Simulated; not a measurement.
# FeNi, PBE with spin-orbit coupling: a self-consistent calculation at fixed positions

Program: an electronic-structure code (development build), plane waves with its own PAW datasets. The cell is a known structure type with other elements put in, at an estimated volume. It was generated, and needn't be a real material.

## Input

Lengths are in Å, energies in eV and positions fractional. Keys for the starting density, mixing and convergence are left out.

```yaml
crystal:
  lattice:
    - [2.54503876, 0.0, 0.0]
    - [-1.27251938, 2.20406822, 0.0]
    - [0.0, 0.0, 4.12296279]
  atoms:
    - { symbol: Fe, position: [0.333333333, 0.666666667, 0.25], spin: 3.38, spin_axis: [0.87499, 0.05603, 0.48088] }
    - { symbol: Ni, position: [0.666666667, 0.333333333, 0.75], spin: 1.69, spin_axis: [-0.6852, -0.67024, 0.2851] }
kpoints:
  mp_grid: { grid: [8, 8, 5], shift: [0.0, 0.0, 0.0] }
magnetization:
  noncollinear: true
  spin_orbit: true
scf:
  occupations: { method: fermi_dirac }
hamiltonian:
  pseudopotentials: { kind: paw_fr }
  xc: pbe
basis:
  ecutwfc: 420
```

## Result

The moments were held by a constraint that the input above leaves out: spin_locking {"lock_directions": true}.

- Free energy: -10320.5906 eV per cell, -5160.2953 eV per atom (its zero depends on the PAW datasets)
- Energy extrapolated to zero smearing: -10320.5384 eV per cell
- Valence electrons: 34
- k-points at the start of the run: 320
- Spin: spinor wavefunctions
- Total spin moment of the cell: about (2.3, 0.1, 1.2) μB

Electrons near each atom are the smooth valence density's integral over a sphere (radii in Å: Fe 1.40, Ni 1.38). The spheres may overlap, only waves up to 11 Å⁻¹ are summed, and the values aren't ionic charges. The spin moments are the program's own, under a smooth weight round each atom that overlaps its neighbours', so an atom can show some of a neighbour's spin and they needn't add up to the total.

| Atom | Electrons | Spin moment (x, y, z), μB |
|---|---|---|
| Fe 1 | 15.87 | 2.20, 0.14, 1.21 |
| Ni 2 | 17.92 | 0.04, 0.00, 0.02 |

Long-wave Fourier components of the smooth valence density, as the integral over the cell of the density times exp(-iG·r), in electrons:

| h k l | d, Å | Re | Im |
|---|---|---|---|
| 0 0 1 | 4.123 | 0.00 | 2.16 |
| 0 1 0 | 2.204 | -10.2 | -1.86 |
| 1 0 0 | 2.204 | -10.2 | 1.86 |
| 1 -1 0 | 2.204 | -10.2 | -1.86 |
| 0 0 2 | 2.062 | -19.3 | 0.00 |
| 0 1 1 | 1.944 | 15.8 | -1.04 |
| 0 1 -1 | 1.944 | -15.8 | 1.04 |
| 1 0 1 | 1.944 | -15.8 | -1.04 |
| 1 0 -1 | 1.944 | 15.8 | 1.04 |
| 1 -1 1 | 1.944 | 15.8 | -1.04 |
| 1 -1 -1 | 1.944 | -15.8 | 1.04 |
| 0 1 2 | 1.506 | 6.92 | 1.60 |
| 0 1 -2 | 1.506 | 6.92 | 1.60 |
| 1 0 2 | 1.506 | 6.92 | -1.60 |
